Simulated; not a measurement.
# Bi2I2Mo2, HSE06: a self-consistent calculation at fixed positions

Program: an electronic-structure code (development build), plane waves with its own PAW datasets. The cell is a known structure type with other elements put in, at an estimated volume. It was generated, and needn't be a real material.

## Input

Lengths are in Å, energies in eV and positions fractional. Keys for the starting density, mixing and convergence are left out.

```yaml
crystal:
  lattice:
    - [4.34361369, 0.0, 0.0]
    - [0.0, 4.34361369, 0.0]
    - [0.0, 0.0, 9.02057857]
  atoms:
    - { symbol: Bi, position: [0.25, 0.25, 0.16392] }
    - { symbol: Bi, position: [0.75, 0.75, 0.83608] }
    - { symbol: I, position: [0.25, 0.25, 0.66297] }
    - { symbol: I, position: [0.75, 0.75, 0.33703] }
    - { symbol: Mo, position: [0.75, 0.25, 0.0], spin: 2.0 }
    - { symbol: Mo, position: [0.25, 0.75, 0.0], spin: -2.0 }
kpoints:
  mp_grid: { grid: [4, 4, 2], shift: [0, 0, 0] }
magnetization:
  spin_polarized: true
scf:
  occupations: { method: gaussian, width: 0.0143 }
hamiltonian:
  pseudopotentials: { kind: paw }
  xc: hse06
basis:
  ecutwfc: 420
```

## Result

- Free energy: -49745.0003 eV per cell, -8290.8334 eV per atom (its zero depends on the PAW datasets)
- Energy extrapolated to zero smearing: -49745.0003 eV per cell
- Valence electrons: 92
- k-points at the start of the run: 12
- Spin: collinear
- Total spin moment of the cell: about 0.0 μB

Electrons near each atom are the smooth valence density's integral over a sphere (radii in Å: Bi 1.40, I 1.40, Mo 1.40). The spheres may overlap, only waves up to 11 Å⁻¹ are summed, and the values aren't ionic charges. The spin moments are the program's own, from other spheres that don't overlap.

| Atom | Electrons | Spin moment, μB |
|---|---|---|
| Bi 1 | 13.22 | 0.00 |
| Bi 2 | 13.22 | 0.00 |
| I 3 | 15.04 | 0.00 |
| I 4 | 15.04 | 0.00 |
| Mo 5 | 12.80 | 1.54 |
| Mo 6 | 12.80 | -1.54 |

Long-wave Fourier components of the smooth valence density, as its integral over the cell times exp(-iG·r), in electrons:

| h k l | d, Å | Re | Im |
|---|---|---|---|
| 0 0 1 | 9.021 | 23.5 | 0.00 |
| 0 0 2 | 4.510 | -1.29 | 0.00 |
| 0 1 1 | 3.913 | 3.82 | 0.00 |
| 0 1 -1 | 3.913 | -3.82 | 0.00 |
| 1 0 1 | 3.913 | 3.82 | 0.00 |
| 1 0 -1 | 3.913 | -3.82 | 0.00 |
| 0 1 2 | 3.129 | -33.2 | 0.00 |
| 0 1 -2 | 3.129 | 33.2 | 0.00 |
| 1 0 2 | 3.129 | -33.2 | 0.00 |
| 1 0 -2 | 3.129 | 33.2 | 0.00 |
| 1 1 0 | 3.071 | -21.0 | 0.00 |
| 1 -1 0 | 3.071 | 21.0 | 0.00 |
| 0 0 3 | 3.007 | 20.0 | 0.00 |
| 1 1 1 | 2.908 | 17.2 | 0.00 |

This state isn't known to be the ground state.
